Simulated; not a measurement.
# PbNiF6, PBE +U with spin-orbit coupling: a self-consistent calculation at fixed positions

Program: an electronic-structure code (development build), plane waves with its own PAW datasets. The cell is strained, with displaced atoms. It was generated, and needn't be a real material.

## Input

Lengths are in Å, energies in eV and positions fractional. Keys for the starting density, mixing and convergence are left out.

```yaml
crystal:
  lattice:
    - [2.623063, 4.532822, -0.005366]
    - [-2.61258, 4.52677, -0.005548]
    - [-0.003331, -3.025505, 4.682423]
  atoms:
    - { symbol: Pb, position: [0.54044, 0.48601, 0.534709] }
    - { symbol: Ni, position: [0.010608, 0.017922, 0.997311], spin: 2, spin_axis: [0.50086, 0.86553, -0.00102] }
    - { symbol: F, position: [0.241634, 0.559579, 0.732387] }
    - { symbol: F, position: [0.882062, 0.255653, 0.746675] }
    - { symbol: F, position: [0.628601, 0.860807, 0.743698] }
    - { symbol: F, position: [0.692348, 0.368962, 0.194861] }
    - { symbol: F, position: [0.046999, 0.804839, 0.247068] }
    - { symbol: F, position: [0.423525, 0.107757, 0.27792] }
kpoints:
  mp_grid: { grid: [4, 4, 4], shift: [0.0, 0.5, 0.0] }
magnetization:
  noncollinear: true
  spin_orbit: true
scf:
  occupations: { method: fermi_dirac }
hamiltonian:
  pseudopotentials: { kind: paw_fr }
  xc: pbe
  hubbard:
    projectors: all-electron-ortho-atomic
    sites: [{ species: Ni, l: d, u_eff: 4.64 }]
basis:
  ecutwfc: 420
```

## Result

- Free energy: -22630.2333 eV per cell, -2828.7792 eV per atom (its zero depends on the PAW datasets)
- Energy extrapolated to zero smearing: -22630.2333 eV per cell
- Valence electrons: 74
- k-points at the start of the run: 64
- Spin: spinor wavefunctions
- Total spin moment of the cell: about (1.0, 1.7, 0.0) μB

Electrons near each atom are the smooth valence density's integral over a sphere (radii in Å: Pb 1.40, Ni 1.38, F 0.96). The spheres may overlap, only waves up to 11 Å⁻¹ are summed, and the values aren't ionic charges. The spin moments are the program's own, under a smooth weight round each atom that overlaps its neighbours', so an atom can show some of a neighbour's spin and they needn't add up to the total.

| Atom | Electrons | Spin moment (x, y, z), μB |
|---|---|---|
| Pb 1 | 12.71 | 0.01, 0.01, 0.00 |
| Ni 2 | 17.17 | 0.87, 1.51, 0.00 |
| F 3 | 6.67 | 0.03, 0.04, 0.00 |
| F 4 | 6.86 | 0.04, 0.07, 0.00 |
| F 5 | 6.75 | 0.03, 0.05, 0.00 |
| F 6 | 6.70 | 0.04, 0.07, 0.00 |
| F 7 | 6.64 | 0.04, 0.08, 0.00 |
| F 8 | 6.71 | 0.03, 0.05, 0.00 |

Eigenvalues of the Hubbard occupation matrices (spin and orbital together):

- Ni 2 3d: 0.08 0.11 0.99 1.00 1.00 1.00 1.00 1.00 1.00 1.00

Long-wave Fourier components of the smooth valence density, as its integral over the cell times exp(-iG·r), in electrons:

| h k l | d, Å | Re | Im |
|---|---|---|---|
| 0 0 1 | 4.679 | 5.66 | 2.71 |
| 1 0 0 | 4.316 | 4.61 | 4.99 |
| 1 1 -1 | 4.314 | 4.96 | -1.48 |
| 0 1 0 | 4.308 | 6.09 | -4.26 |
| 1 0 -1 | 3.812 | 25.4 | -0.79 |
| 0 1 -1 | 3.807 | 24.2 | 4.52 |
| 1 1 0 | 3.802 | 26.2 | 0.51 |
| 1 1 -2 | 2.777 | 17.8 | 0.04 |
| 1 0 1 | 2.774 | 17.9 | 0.48 |
| 0 1 1 | 2.772 | 15.5 | -7.15 |
| 2 1 -1 | 2.619 | 2.43 | -7.36 |
| 1 -1 0 | 2.618 | 9.53 | -2.58 |
| 1 2 -1 | 2.613 | 0.75 | -3.68 |
| 1 0 -2 | 2.389 | 3.48 | -3.79 |

This state isn't known to be the ground state.
